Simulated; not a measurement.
# O16Si4Ga4, a composed functional: a self-consistent calculation at fixed positions

Program: an electronic-structure code (development build), plane waves with its own PAW datasets. The cell is a crystal's, with a point defect. It was generated, and needn't be a real material.

## Input

Lengths are in Å, energies in eV and positions fractional. Keys for the starting density, mixing and convergence are left out.

```yaml
crystal:
  lattice:
    - [-0.054723, 7.622782, -0.001238]
    - [6.358445, -1.951369, -0.061936]
    - [2.099708, -0.013642, -6.337936]
  atoms:
    - { symbol: O, position: [0.031452, 0.260314, 0.48286] }
    - { symbol: O, position: [0.553266, 0.252004, 0.50017] }
    - { symbol: O, position: [0.448762, 0.752286, 0.52278] }
    - { symbol: O, position: [0.928632, 0.714515, 0.535996] }
    - { symbol: O, position: [0.11995, 0.504599, 0.852205] }
    - { symbol: O, position: [0.634571, 0.516339, 0.862121] }
    - { symbol: O, position: [0.384422, 0.502969, 0.143924] }
    - { symbol: O, position: [0.871393, 0.487862, 0.166265] }
    - { symbol: Si, position: [0.043485, 0.223664, 0.766195] }
    - { symbol: Si, position: [0.539837, 0.208191, 0.780509] }
    - { symbol: Si, position: [0.440737, 0.774625, 0.240804] }
    - { symbol: Si, position: [0.957967, 0.792239, 0.241193] }
    - { symbol: O, position: [0.180465, 0.703297, 0.21117] }
    - { symbol: O, position: [0.679313, 0.707535, 0.198607] }
    - { symbol: O, position: [0.320878, 0.284511, 0.802058] }
    - { symbol: O, position: [0.821833, 0.258731, 0.800161] }
    - { symbol: Ga, position: [0.031648, 0.089439, 0.147783] }
    - { symbol: O, position: [0.538997, 0.104827, 0.115356] }
    - { symbol: O, position: [0.493482, 0.887154, 0.843367] }
    - { symbol: O, position: [0.000869, 0.914231, 0.84283] }
    - { symbol: O, position: [0.064434, 0.395653, 0.185973] }
    - { symbol: Ga, position: [0.595042, 0.366548, 0.19254] }
    - { symbol: Ga, position: [0.41459, 0.604296, 0.83172] }
    - { symbol: Ga, position: [0.900724, 0.621152, 0.829803] }
kpoints:
  mp_grid: { grid: [3, 3, 3], shift: [0.0, 0.0, 0.5] }
magnetization:
  spin_polarized: false
scf:
  occupations: { method: fermi_dirac }
  lower_state_search: "off"
hamiltonian:
  pseudopotentials: { kind: paw }
  xc: { exchange: pbe, correlation: lyp }
basis:
  ecutwfc: 420
```

## Result

- Free energy: -26752.2908 eV per cell, -1114.6788 eV per atom (its zero depends on the PAW datasets)
- Energy extrapolated to zero smearing: -26752.0611 eV per cell
- Valence electrons: 164
- k-points at the start of the run: 14
- Spin: not polarised

Electrons near each atom are the smooth valence density's integral over a sphere (radii in Å: O 0.95, Si 1.40, Ga 1.40). The spheres may overlap, only waves up to 11 Å⁻¹ are summed, and the values aren't ionic charges.

| Atom | Electrons |
|---|---|
| O 1 | 5.45 |
| O 2 | 5.61 |
| O 3 | 5.58 |
| O 4 | 5.62 |
| O 5 | 5.57 |
| O 6 | 5.74 |
| O 7 | 5.62 |
| O 8 | 5.55 |
| Si 9 | 4.33 |
| Si 10 | 3.89 |
| Si 11 | 3.77 |
| Si 12 | 4.42 |
| O 13 | 5.56 |
| O 14 | 5.55 |
| O 15 | 5.65 |
| O 16 | 5.63 |
| Ga 17 | 12.38 |
| O 18 | 5.66 |
| O 19 | 5.62 |
| O 20 | 5.64 |
| O 21 | 5.27 |
| Ga 22 | 12.64 |
| Ga 23 | 12.96 |
| Ga 24 | 12.78 |

Long-wave Fourier components of the smooth valence density, as its integral over the cell times exp(-iG·r), in electrons:

| h k l | d, Å | Re | Im |
|---|---|---|---|
| 1 0 0 | 7.236 | 0.83 | 5.85 |
| 0 0 1 | 6.317 | 33.4 | 1.73 |
| 0 1 0 | 6.003 | -32.2 | 0.20 |
| 1 -1 0 | 5.558 | 5.28 | -3.56 |
| 0 1 1 | 5.290 | -20.5 | -5.11 |
| 1 0 1 | 5.008 | 2.14 | -0.97 |
| 1 -1 -1 | 4.733 | 9.97 | 0.77 |
| 1 0 -1 | 4.543 | -2.12 | 1.62 |
| 1 1 0 | 4.038 | 9.65 | -3.63 |
| 1 1 1 | 3.922 | 3.13 | -10.1 |
| 0 1 -1 | 3.783 | 0.65 | 4.66 |
| 1 -1 1 | 3.774 | 1.44 | -2.09 |
| 2 -1 0 | 3.647 | 33.6 | -6.13 |
| 2 0 0 | 3.618 | 45.3 | 1.82 |

This state isn't known to be the ground state.
